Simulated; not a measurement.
# S2, PBE: a self-consistent calculation at fixed positions

Program: an electronic-structure code (development build), plane waves with its own PAW datasets. The system is an isolated atom, molecule or cluster in a periodic box.

## Input

Lengths are in Å, energies in eV and positions fractional. Keys for the starting density, mixing and convergence are left out.

```yaml
crystal:
  lattice:
    - [7.108635, 0.0, 0.0]
    - [0.0, 9.981283, 0.0]
    - [0.0, 0.0, 8.586752]
  atoms:
    - { symbol: S, position: [0.589284, 0.474412, 0.901797] }
    - { symbol: S, position: [0.336007, 0.447904, 0.790346] }
kpoints:
  mp_grid: { grid: [1, 1, 1], shift: [0.0, 0.0, 0.0] }
magnetization:
  spin_polarized: false
scf:
  occupations: { method: fermi_dirac }
  lower_state_search: "off"
hamiltonian:
  pseudopotentials: { kind: paw }
  xc: pbe
basis:
  ecutwfc: 420
```

## Result

- Free energy: -1802.4300 eV per cell, -901.2150 eV per atom (its zero depends on the PAW datasets)
- Energy extrapolated to zero smearing: -1802.2915 eV per cell
- Valence electrons: 12
- k-points at the start of the run: 1
- Spin: not polarised

Electrons near each atom are the smooth valence density's integral over a sphere (radii in Å: S 1.32). The spheres may overlap, only waves up to 11 Å⁻¹ are summed, and the values aren't ionic charges.

| Atom | Electrons |
|---|---|
| S 1 | 5.10 |
| S 2 | 5.10 |

Long-wave Fourier components of the smooth valence density, as its integral over the cell times exp(-iG·r), in electrons:

| h k l | d, Å | Re | Im |
|---|---|---|---|
| 0 1 0 | 9.981 | -10.7 | -2.66 |
| 0 0 1 | 8.587 | 5.73 | 8.31 |
| 1 0 0 | 7.109 | -7.02 | -1.68 |
| 0 1 1 | 6.509 | -3.17 | -8.42 |
| 0 1 -1 | 6.509 | -7.16 | 6.32 |
| 1 1 0 | 5.790 | 5.41 | 2.81 |
| 1 -1 0 | 5.790 | 7.18 | -0.07 |
| 1 0 1 | 5.476 | -1.40 | -3.62 |
| 1 0 -1 | 5.476 | -6.14 | 5.52 |
| 0 2 0 | 4.991 | 7.54 | 4.00 |
| 1 1 1 | 4.801 | 0.37 | 2.91 |
| 1 1 -1 | 4.801 | 6.46 | -3.43 |
| 1 -1 1 | 4.801 | 2.42 | 3.44 |
| 1 -1 -1 | 4.801 | 4.41 | -6.53 |

This state isn't known to be the ground state.
